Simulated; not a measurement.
# Ru4Er6, PBE +U: a self-consistent calculation at fixed positions

Program: an electronic-structure code (development build), plane waves with its own PAW datasets. The cell matches entry 8103653 of the Crystallography Open Database, at 0.999 times its volume per atom.

## Input

Lengths are in Å, energies in eV and positions fractional. Keys for the starting density, mixing and convergence are left out.

```yaml
crystal:
  lattice:
    - [7.87225226, 0.0, 0.0]
    - [-3.93612613, 6.81757039, 0.0]
    - [0.0, 0.0, 3.9296284]
  atoms:
    - { symbol: Ru, position: [0.0, 0.0, 0.0], spin: 2.0 }
    - { symbol: Ru, position: [0.0, 0.0, 0.5], spin: -2.0 }
    - { symbol: Ru, position: [0.3333, 0.6667, 0.25], spin: 2.0 }
    - { symbol: Ru, position: [0.6666, 0.3333, 0.75], spin: -2.0 }
    - { symbol: Er, position: [0.3847, 0.0915, 0.25], spin: 3.0 }
    - { symbol: Er, position: [0.2932, 0.3847, 0.75], spin: -3.0 }
    - { symbol: Er, position: [0.9085, 0.2932, 0.25], spin: 3.0 }
    - { symbol: Er, position: [0.6153, 0.9085, 0.75], spin: -3.0 }
    - { symbol: Er, position: [0.7068, 0.6153, 0.25], spin: 3.0 }
    - { symbol: Er, position: [0.0915, 0.7068, 0.75], spin: -3.0 }
kpoints:
  mp_grid: { grid: [3, 3, 5], shift: [0.0, 0.0, 0.5] }
magnetization:
  spin_polarized: true
scf:
  occupations: { method: fermi_dirac }
hamiltonian:
  pseudopotentials: { kind: paw }
  xc: pbe
  hubbard:
    projectors: all-electron-ortho-atomic
    sites: [{ species: Er, l: f, u_eff: 2.45 }]
basis:
  ecutwfc: 420
```

## Result

- Free energy: -96033.3753 eV per cell, -9603.3375 eV per atom (its zero depends on the PAW datasets)
- Energy extrapolated to zero smearing: -96033.1705 eV per cell
- Valence electrons: 196
- k-points at the start of the run: 23
- Spin: collinear
- Total spin moment of the cell: about 0.0 μB

Electrons near each atom are the smooth valence density's integral over a sphere (radii in Å: Ru 1.40, Er 1.40). The spheres may overlap, only waves up to 11 Å⁻¹ are summed, and the values aren't ionic charges. The spin moments are the program's own, from other spheres that don't overlap.

| Atom | Electrons | Spin moment, μB |
|---|---|---|
| Ru 1 | 17.00 | 0.00 |
| Ru 2 | 17.00 | 0.00 |
| Ru 3 | 15.22 | -0.04 |
| Ru 4 | 15.22 | 0.04 |
| Er 5 | 20.03 | 2.81 |
| Er 6 | 20.03 | -2.80 |
| Er 7 | 20.03 | 2.80 |
| Er 8 | 20.03 | -2.81 |
| Er 9 | 20.03 | 2.80 |
| Er 10 | 20.03 | -2.80 |

Long-wave Fourier components of the smooth valence density, as its integral over the cell times exp(-iG·r), in electrons:

| h k l | d, Å | Re | Im |
|---|---|---|---|
| 1 0 0 | 6.818 | 7.28 | 0.00 |
| 1 -1 0 | 6.818 | 7.28 | 0.00 |
| 0 1 0 | 6.818 | 7.29 | 0.00 |
| 2 -1 0 | 3.936 | 9.71 | 0.02 |
| 1 1 0 | 3.936 | 9.71 | 0.01 |
| 1 -2 0 | 3.936 | 9.71 | 0.01 |
| 2 0 0 | 3.409 | 0.49 | -0.01 |
| 2 -2 0 | 3.409 | 0.49 | -0.01 |
| 0 2 0 | 3.409 | 0.48 | 0.00 |
| 1 0 1 | 3.405 | 7.58 | -0.01 |
| 1 0 -1 | 3.405 | -7.58 | 0.00 |
| 1 -1 1 | 3.405 | -7.58 | 0.01 |
| 1 -1 -1 | 3.405 | 7.58 | 0.00 |
| 0 1 1 | 3.405 | -7.58 | 0.00 |

This state isn't known to be the ground state. An open f shell has many self-consistent states, and a run often ends in a higher one.
